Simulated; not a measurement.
# Pt2Se2Tl, r2SCAN: a self-consistent calculation at fixed positions

Program: an electronic-structure code (development build), plane waves with its own PAW datasets. The cell is a known structure type with other elements put in, then strained and with its atoms displaced. It was generated, and needn't be a real material.

## Input

Lengths are in Å, energies in eV and positions fractional. Keys for the starting density, mixing and convergence are left out.

```yaml
crystal:
  lattice:
    - [0.013946, 4.003806, 0.006758]
    - [4.046762, 0.013946, 0.023483]
    - [1.989626, 1.997155, -7.024573]
  atoms:
    - { symbol: Pt, position: [0.762951, 0.220581, 0.494588] }
    - { symbol: Pt, position: [0.259855, 0.686347, 0.503799] }
    - { symbol: Se, position: [0.385865, 0.320429, 0.297708] }
    - { symbol: Se, position: [0.677383, 0.610679, 0.70948] }
    - { symbol: Tl, position: [0.047353, 0.107791, 0.962278] }
kpoints:
  mp_grid: { grid: [5, 5, 3], shift: [0.0, 0.5, 0.0] }
magnetization:
  spin_polarized: false
scf:
  occupations: { method: fermi_dirac }
  lower_state_search: "off"
hamiltonian:
  pseudopotentials: { kind: paw }
  xc: r2scan
basis:
  ecutwfc: 500
```

## Result

- Free energy: -47487.9890 eV per cell, -9497.5978 eV per atom (its zero depends on the PAW datasets)
- Energy extrapolated to zero smearing: -47487.9164 eV per cell
- Valence electrons: 81
- k-points at the start of the run: 38
- Spin: not polarised

Electrons near each atom are the smooth valence density's integral over a sphere (radii in Å: Pt 1.40, Se 1.40, Tl 1.40). The spheres may overlap, only waves up to 11 Å⁻¹ are summed, and the values aren't ionic charges.

| Atom | Electrons |
|---|---|
| Pt 1 | 17.25 |
| Pt 2 | 17.25 |
| Se 3 | 15.34 |
| Se 4 | 15.28 |
| Tl 5 | 11.16 |

Long-wave Fourier components of the smooth valence density, as its integral over the cell times exp(-iG·r), in electrons:

| h k l | d, Å | Re | Im |
|---|---|---|---|
| 0 0 1 | 7.039 | -29.6 | 2.67 |
| 0 1 0 | 3.901 | -10.9 | -9.52 |
| 0 1 1 | 3.877 | -4.67 | -5.92 |
| 1 0 0 | 3.854 | -6.38 | 0.47 |
| 1 0 1 | 3.848 | -5.38 | 2.66 |
| 0 0 2 | 3.520 | 11.6 | 4.85 |
| 0 1 -1 | 3.082 | 27.1 | 0.09 |
| 1 0 -1 | 3.051 | 25.2 | -7.04 |
| 0 1 2 | 3.047 | 26.0 | 1.75 |
| 1 0 2 | 3.041 | 25.6 | -3.62 |
| 1 1 1 | 2.856 | 5.70 | -9.17 |
| 1 -1 0 | 2.836 | 5.98 | 1.27 |
| 1 1 0 | 2.656 | 17.0 | -0.85 |
| 1 1 2 | 2.637 | 18.0 | 1.70 |

This state isn't known to be the ground state.
